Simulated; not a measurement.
# K2NaAlCl6, PBE: a self-consistent calculation at fixed positions

Program: an electronic-structure code (development build), plane waves with its own PAW datasets. The cell is a known structure type with other elements put in, at an estimated volume. It was generated, and needn't be a real material.

## Input

Lengths are in Å, energies in eV and positions fractional. Keys for the starting density, mixing and convergence are left out.

```yaml
crystal:
  lattice:
    - [0.0, 4.741039, 4.741039]
    - [4.741039, 0.0, 4.741039]
    - [4.741039, 4.741039, 0.0]
  atoms:
    - { symbol: K, position: [0.25, 0.25, 0.25] }
    - { symbol: K, position: [0.75, 0.75, 0.75] }
    - { symbol: Na, position: [0.5, 0.5, 0.5] }
    - { symbol: Al, position: [0.0, 0.0, 0.0] }
    - { symbol: Cl, position: [0.7775, 0.2225, 0.2225] }
    - { symbol: Cl, position: [0.2225, 0.7775, 0.2225] }
    - { symbol: Cl, position: [0.2225, 0.7775, 0.7775] }
    - { symbol: Cl, position: [0.7775, 0.2225, 0.7775] }
    - { symbol: Cl, position: [0.2225, 0.2225, 0.7775] }
    - { symbol: Cl, position: [0.7775, 0.7775, 0.2225] }
kpoints:
  mp_grid: { grid: [4, 4, 4], shift: [0.0, 0.0, 0.0] }
magnetization:
  spin_polarized: false
scf:
  occupations: { method: gaussian, width: 0.1308 }
  lower_state_search: "off"
hamiltonian:
  pseudopotentials: { kind: paw }
  xc: pbe
basis:
  ecutwfc: 420
```

## Result

- Free energy: -11591.7726 eV per cell, -1159.1773 eV per atom (its zero depends on the PAW datasets)
- Energy extrapolated to zero smearing: -11591.7726 eV per cell
- Valence electrons: 72
- k-points at the start of the run: 8
- Spin: not polarised

Electrons near each atom are the smooth valence density's integral over a sphere (radii in Å: K 1.40, Na 1.40, Al 1.40, Cl 1.28). The spheres may overlap, only waves up to 11 Å⁻¹ are summed, and the values aren't ionic charges.

| Atom | Electrons |
|---|---|
| K 1 | 7.81 |
| K 2 | 7.81 |
| Na 3 | 8.40 |
| Al 4 | 3.86 |
| Cl 5 | 6.40 |
| Cl 6 | 6.40 |
| Cl 7 | 6.40 |
| Cl 8 | 6.40 |
| Cl 9 | 6.40 |
| Cl 10 | 6.40 |

Long-wave Fourier components of the smooth valence density, as its integral over the cell times exp(-iG·r), in electrons:

| h k l | d, Å | Re | Im |
|---|---|---|---|
| 0 0 1 | 5.474 | -0.23 | 0.00 |
| 0 1 0 | 5.474 | -0.23 | 0.00 |
| 1 0 0 | 5.474 | -0.23 | 0.00 |
| 1 1 1 | 5.474 | -0.23 | 0.00 |
| 0 1 1 | 4.741 | 6.93 | 0.00 |
| 1 0 1 | 4.741 | 6.93 | 0.00 |
| 1 1 0 | 4.741 | 6.93 | 0.00 |
| 0 1 -1 | 3.352 | 11.4 | 0.00 |
| 1 0 -1 | 3.352 | 11.4 | 0.00 |
| 1 1 2 | 3.352 | 11.4 | 0.00 |
| 1 2 1 | 3.352 | 11.4 | 0.00 |
| 1 -1 0 | 3.352 | 11.4 | 0.00 |
| 2 1 1 | 3.352 | 11.4 | 0.00 |
| 0 1 2 | 2.859 | -7.13 | 0.00 |

This state isn't known to be the ground state.
